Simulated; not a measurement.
# RuHf, a composed functional: a self-consistent calculation at fixed positions

Program: an electronic-structure code (development build), plane waves with its own PAW datasets. The cell is a known structure type with other elements put in, at an estimated volume. It was generated, and needn't be a real material.

## Input

Lengths are in Å, energies in eV and positions fractional. Keys for the starting density, mixing and convergence are left out.

```yaml
crystal:
  lattice:
    - [3.210651, 0.0, 0.0]
    - [0.0, 3.210651, 0.0]
    - [0.0, 0.0, 3.210651]
  atoms:
    - { symbol: Ru, position: [0.5, 0.5, 0.5] }
    - { symbol: Hf, position: [0.0, 0.0, 0.0] }
kpoints:
  mp_grid: { grid: [4, 4, 4], shift: [0, 0, 0] }
magnetization:
  spin_polarized: false
scf:
  occupations: { method: fermi_dirac }
hamiltonian:
  pseudopotentials: { kind: paw }
  xc:
    exchange: pbe
    correlation: pbe
    exx: [{ coeff: 0.332, omega: 0.64 }, { coeff: 0.108 }]
basis:
  ecutwfc: 420
```

## Result

The hybrid ran on the mesh above. Its free energy and density were then corrected to a 6×6×6 mesh, by adding the change that a PBE run showed between the two meshes.

- Free energy: -21603.5977 eV per cell, -10801.7988 eV per atom (its zero depends on the PAW datasets)
- Valence electrons: 42
- k-points at the start of the run: 10
- Spin: not polarised

Electrons near each atom are the smooth valence density's integral over a sphere (radii in Å: Ru 1.40, Hf 1.40). The spheres may overlap, only waves up to 11 Å⁻¹ are summed, and the values aren't ionic charges.

| Atom | Electrons |
|---|---|
| Ru 1 | 15.37 |
| Hf 2 | 24.14 |

Long-wave Fourier components of the smooth valence density, as its integral over the cell times exp(-iG·r), in electrons:

| h k l | d, Å | Re | Im |
|---|---|---|---|
| 0 0 1 | 3.211 | 7.84 | 0.00 |
| 0 1 0 | 3.211 | 7.84 | 0.00 |
| 1 0 0 | 3.211 | 7.84 | 0.00 |
| 0 1 1 | 2.270 | 20.8 | 0.00 |
| 0 1 -1 | 2.270 | 20.8 | 0.00 |
| 1 0 1 | 2.270 | 20.8 | 0.00 |
| 1 0 -1 | 2.270 | 20.8 | 0.00 |
| 1 1 0 | 2.270 | 20.8 | 0.00 |
| 1 -1 0 | 2.270 | 20.8 | 0.00 |
| 1 1 1 | 1.854 | 6.10 | 0.00 |
| 1 1 -1 | 1.854 | 6.10 | 0.00 |
| 1 -1 1 | 1.854 | 6.10 | 0.00 |
| 1 -1 -1 | 1.854 | 6.10 | 0.00 |
| 0 0 2 | 1.605 | 12.5 | 0.00 |

This state isn't known to be the ground state.
